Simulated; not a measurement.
# Li12Cl11O, r2SCAN: a self-consistent calculation at fixed positions

Program: an electronic-structure code (development build), plane waves with its own PAW datasets. The cell is a crystal's, with a point defect. It was generated, and needn't be a real material.

## Input

Lengths are in Å, energies in eV and positions fractional. Keys for the starting density, mixing and convergence are left out.

```yaml
crystal:
  lattice:
    - [0.0, 5.21678563, 5.21678563]
    - [5.21678563, 0.0, 5.21678563]
    - [7.82517844, 7.82517844, 0.0]
  atoms:
    - { symbol: Li, position: [0.0, 0.0, 0.0] }
    - { symbol: Li, position: [0.0, 0.0, 0.333333333] }
    - { symbol: Li, position: [0.0, 0.0, 0.666666667] }
    - { symbol: Li, position: [0.0, 0.5, 0.0] }
    - { symbol: Li, position: [0.0, 0.5, 0.333333333] }
    - { symbol: Li, position: [0.0, 0.5, 0.666666667] }
    - { symbol: Li, position: [0.5, 0.0, 0.0] }
    - { symbol: Li, position: [0.5, 0.0, 0.333333333] }
    - { symbol: Li, position: [0.5, 0.0, 0.666666667] }
    - { symbol: Li, position: [0.5, 0.5, 0.0] }
    - { symbol: Li, position: [0.5, 0.5, 0.333333333] }
    - { symbol: Li, position: [0.5, 0.5, 0.666666667] }
    - { symbol: Cl, position: [0.25, 0.25, 0.166666667] }
    - { symbol: Cl, position: [0.25, 0.25, 0.5] }
    - { symbol: Cl, position: [0.25, 0.25, 0.833333333] }
    - { symbol: Cl, position: [0.25, 0.75, 0.166666667] }
    - { symbol: Cl, position: [0.25, 0.75, 0.5] }
    - { symbol: Cl, position: [0.25, 0.75, 0.833333333] }
    - { symbol: Cl, position: [0.75, 0.25, 0.166666667] }
    - { symbol: Cl, position: [0.75, 0.25, 0.5] }
    - { symbol: Cl, position: [0.75, 0.25, 0.833333333] }
    - { symbol: Cl, position: [0.75, 0.75, 0.166666667] }
    - { symbol: Cl, position: [0.75, 0.75, 0.5] }
    - { symbol: O, position: [0.75, 0.75, 0.833333333], spin: 1.0 }
kpoints:
  mp_grid: { grid: [3, 3, 2], shift: [0.5, 0.5, 0.5] }
magnetization:
  spin_polarized: true
scf:
  occupations: { method: fermi_dirac }
hamiltonian:
  pseudopotentials: { kind: paw }
  xc: r2scan
basis:
  ecutwfc: 500
```

## Result

- Free energy: -14992.7602 eV per cell, -624.6983 eV per atom (its zero depends on the PAW datasets)
- Energy extrapolated to zero smearing: -14992.7601 eV per cell
- Valence electrons: 119
- k-points at the start of the run: 6
- Spin: collinear
- Total spin moment of the cell: about 1.0 μB

Electrons near each atom are the smooth valence density's integral over a sphere (radii in Å: Li 1.40, Cl 1.28, O 0.95). The spheres may overlap, only waves up to 11 Å⁻¹ are summed, and the values aren't ionic charges. The spin moments are the program's own, from other spheres that don't overlap.

| Atom | Electrons | Spin moment, μB |
|---|---|---|
| Li 1 | 2.56 | 0.00 |
| Li 2 | 2.57 | 0.00 |
| Li 3 | 2.52 | 0.00 |
| Li 4 | 2.51 | 0.00 |
| Li 5 | 2.56 | 0.00 |
| Li 6 | 2.51 | 0.00 |
| Li 7 | 2.51 | 0.00 |
| Li 8 | 2.56 | 0.00 |
| Li 9 | 2.51 | 0.00 |
| Li 10 | 2.52 | 0.00 |
| Li 11 | 2.57 | 0.00 |
| Li 12 | 2.56 | 0.00 |
| Cl 13 | 6.27 | 0.00 |
| Cl 14 | 6.27 | 0.00 |
| Cl 15 | 6.27 | 0.00 |
| Cl 16 | 6.27 | 0.00 |
| Cl 17 | 6.27 | 0.00 |
| Cl 18 | 6.27 | 0.00 |
| Cl 19 | 6.27 | 0.00 |
| Cl 20 | 6.27 | 0.00 |
| Cl 21 | 6.27 | 0.00 |
| Cl 22 | 6.27 | 0.01 |
| Cl 23 | 6.27 | 0.01 |
| O 24 | 5.34 | 0.91 |

Long-wave Fourier components of the smooth valence density, as its integral over the cell times exp(-iG·r), in electrons:

| h k l | d, Å | Re | Im |
|---|---|---|---|
| 0 0 1 | 9.036 | -0.32 | -0.56 |
| 1 1 1 | 6.389 | 0.17 | 0.29 |
| 0 1 0 | 6.024 | 0.00 | -0.34 |
| 1 0 0 | 6.024 | 0.00 | -0.34 |
| 0 1 1 | 6.024 | 0.25 | -0.15 |
| 1 0 1 | 6.024 | 0.25 | -0.15 |
| 1 1 0 | 5.217 | 0.17 | 0.00 |
| 0 0 2 | 4.518 | -0.09 | 0.15 |
| 0 1 -1 | 4.383 | 0.12 | 0.07 |
| 1 0 -1 | 4.383 | 0.12 | 0.07 |
| 0 1 2 | 4.383 | -0.19 | -0.11 |
| 1 0 2 | 4.383 | -0.19 | -0.11 |
| 1 -1 0 | 3.689 | 0.41 | 0.00 |
| 1 1 -1 | 3.689 | -0.21 | 0.37 |

This state isn't known to be the ground state.
